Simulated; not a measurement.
# Re2O12Mg2Sr4, RPBE: a self-consistent calculation at fixed positions

Program: an electronic-structure code (development build), plane waves with its own PAW datasets. The cell is strained, with displaced atoms. It was generated, and needn't be a real material.

## Input

Lengths are in Å, energies in eV and positions fractional. Keys for the starting density, mixing and convergence are left out.

```yaml
crystal:
  lattice:
    - [-2.703616, 2.839886, 3.714304]
    - [5.450274, -0.012477, 0.039036]
    - [2.678662, 8.380766, -3.634194]
  atoms:
    - { symbol: Re, position: [0.029962, 0.994981, 0.996147] }
    - { symbol: Re, position: [0.437128, 0.985242, 0.489897] }
    - { symbol: O, position: [0.109426, 0.226351, 0.107264] }
    - { symbol: O, position: [0.617672, 0.255203, 0.60237] }
    - { symbol: O, position: [0.133731, 0.760821, 0.115452] }
    - { symbol: O, position: [0.637305, 0.760652, 0.630533] }
    - { symbol: O, position: [0.40471, 0.762186, 0.373012] }
    - { symbol: O, position: [0.863499, 0.749132, 0.864124] }
    - { symbol: O, position: [0.406594, 0.239071, 0.364562] }
    - { symbol: O, position: [0.874702, 0.216247, 0.87811] }
    - { symbol: Mg, position: [0.252066, 0.459692, 0.235575] }
    - { symbol: Mg, position: [0.699223, 0.463227, 0.751671] }
    - { symbol: O, position: [0.390298, 0.261091, 0.876267] }
    - { symbol: O, position: [0.911428, 0.299734, 0.370854] }
    - { symbol: O, position: [0.13636, 0.760674, 0.623975] }
    - { symbol: O, position: [0.647818, 0.765271, 0.111894] }
    - { symbol: Sr, position: [0.07685, 0.197442, 0.636258] }
    - { symbol: Sr, position: [0.607924, 0.215774, 0.121748] }
    - { symbol: Sr, position: [0.376403, 0.749194, 0.864552] }
    - { symbol: Sr, position: [0.888102, 0.746243, 0.373708] }
kpoints:
  mp_grid: { grid: [4, 4, 2], shift: [0.0, 0.5, 0.5] }
magnetization:
  spin_polarized: false
scf:
  occupations: { method: fermi_dirac }
  lower_state_search: "off"
hamiltonian:
  pseudopotentials: { kind: paw }
  xc: rpbe
basis:
  ecutwfc: 420
```

## Result

- Free energy: -46659.8048 eV per cell, -2332.9902 eV per atom (its zero depends on the PAW datasets)
- Energy extrapolated to zero smearing: -46659.6776 eV per cell
- Valence electrons: 162
- k-points at the start of the run: 16
- Spin: not polarised

Electrons near each atom are the smooth valence density's integral over a sphere (radii in Å: Re 1.40, O 0.95, Mg 1.40, Sr 1.40). The spheres may overlap, only waves up to 11 Å⁻¹ are summed, and the values aren't ionic charges.

| Atom | Electrons |
|---|---|
| Re 1 | 15.62 |
| Re 2 | 15.98 |
| O 3 | 5.92 |
| O 4 | 5.78 |
| O 5 | 5.86 |
| O 6 | 5.73 |
| O 7 | 5.80 |
| O 8 | 5.76 |
| O 9 | 6.05 |
| O 10 | 5.79 |
| Mg 11 | 10.43 |
| Mg 12 | 11.16 |
| O 13 | 6.00 |
| O 14 | 5.74 |
| O 15 | 6.02 |
| O 16 | 5.85 |
| Sr 17 | 8.18 |
| Sr 18 | 8.13 |
| Sr 19 | 8.13 |
| Sr 20 | 8.14 |

Long-wave Fourier components of the smooth valence density, as its integral over the cell times exp(-iG·r), in electrons:

| h k l | d, Å | Re | Im |
|---|---|---|---|
| 0 0 1 | 8.889 | 2.04 | 0.81 |
| 0 1 1 | 4.675 | -0.41 | -0.92 |
| 1 -1 0 | 4.654 | 3.17 | -6.40 |
| 1 0 0 | 4.555 | -1.55 | -3.73 |
| 1 0 1 | 4.509 | 3.44 | -0.42 |
| 0 0 2 | 4.445 | 5.96 | 1.04 |
| 0 1 0 | 4.425 | 11.1 | -1.74 |
| 1 -1 -1 | 4.363 | 9.84 | 1.20 |
| 1 -1 1 | 3.918 | 31.3 | 6.62 |
| 0 1 2 | 3.900 | 31.4 | 0.33 |
| 1 0 -1 | 3.713 | 31.1 | 0.94 |
| 1 0 2 | 3.639 | 2.22 | -6.41 |
| 0 1 -1 | 3.498 | 2.25 | -1.99 |
| 1 -1 -2 | 3.446 | -5.35 | -3.09 |

This state isn't known to be the ground state.
